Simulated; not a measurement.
# Yb4Bi4In4, PBE: a self-consistent calculation at fixed positions

Program: an electronic-structure code (development build), plane waves with its own PAW datasets. The cell is a known structure type with other elements put in, then strained and with its atoms displaced. It was generated, and needn't be a real material.

## Input

Lengths are in Å, energies in eV and positions fractional. Keys for the starting density, mixing and convergence are left out.

```yaml
crystal:
  lattice:
    - [7.520885, -0.01974, 0.022252]
    - [-0.011797, 4.484797, 0.014975]
    - [0.027266, 0.030702, 9.270142]
  atoms:
    - { symbol: Yb, position: [0.034621, 0.287193, 0.819969] }
    - { symbol: Yb, position: [0.463214, 0.713083, 0.316074] }
    - { symbol: Yb, position: [0.546135, 0.242926, 0.638644] }
    - { symbol: Yb, position: [0.954185, 0.714474, 0.186689] }
    - { symbol: Bi, position: [0.749738, 0.249299, 0.344534] }
    - { symbol: Bi, position: [0.754737, 0.743329, 0.877306] }
    - { symbol: Bi, position: [0.266259, 0.18511, 0.109795] }
    - { symbol: Bi, position: [0.230665, 0.743457, 0.632139] }
    - { symbol: In, position: [0.150221, 0.243474, 0.455907] }
    - { symbol: In, position: [0.374141, 0.70812, 0.92559] }
    - { symbol: In, position: [0.645137, 0.275155, 0.054821] }
    - { symbol: In, position: [0.875643, 0.791002, 0.521237] }
kpoints:
  mp_grid: { grid: [3, 4, 2], shift: [0.5, 0.0, 0.0] }
magnetization:
  spin_polarized: false
scf:
  occupations: { method: fermi_dirac }
  lower_state_search: "off"
hamiltonian:
  pseudopotentials: { kind: paw }
  xc: pbe
basis:
  ecutwfc: 420
```

## Result

- Free energy: -127158.8339 eV per cell, -10596.5695 eV per atom (its zero depends on the PAW datasets)
- Energy extrapolated to zero smearing: -127158.6529 eV per cell
- Valence electrons: 208
- k-points at the start of the run: 14
- Spin: not polarised

Electrons near each atom are the smooth valence density's integral over a sphere (radii in Å: Yb 1.40, Bi 1.40, In 1.40). The spheres may overlap, only waves up to 11 Å⁻¹ are summed, and the values aren't ionic charges.

| Atom | Electrons |
|---|---|
| Yb 1 | 22.09 |
| Yb 2 | 22.07 |
| Yb 3 | 22.03 |
| Yb 4 | 22.10 |
| Bi 5 | 13.15 |
| Bi 6 | 13.05 |
| Bi 7 | 13.03 |
| Bi 8 | 13.10 |
| In 9 | 11.59 |
| In 10 | 11.58 |
| In 11 | 11.63 |
| In 12 | 11.61 |

Long-wave Fourier components of the smooth valence density, as its integral over the cell times exp(-iG·r), in electrons:

| h k l | d, Å | Re | Im |
|---|---|---|---|
| 0 0 1 | 9.270 | -3.28 | -4.58 |
| 1 0 0 | 7.521 | 0.53 | 2.64 |
| 1 0 1 | 5.857 | 15.7 | 4.86 |
| 1 0 -1 | 5.824 | 2.77 | -2.35 |
| 0 0 2 | 4.635 | -14.3 | -0.01 |
| 0 1 0 | 4.485 | -10.4 | -0.13 |
| 0 1 1 | 4.048 | 19.5 | 3.29 |
| 0 1 -1 | 4.027 | -30.5 | 1.48 |
| 1 0 2 | 3.956 | -14.8 | 3.09 |
| 1 0 -2 | 3.935 | 1.73 | -7.08 |
| 1 -1 0 | 3.861 | -1.77 | -3.63 |
| 1 1 0 | 3.843 | 0.05 | 1.56 |
| 2 0 0 | 3.760 | 20.3 | 1.38 |
| 1 -1 -1 | 3.567 | 13.7 | 6.04 |

This state isn't known to be the ground state.
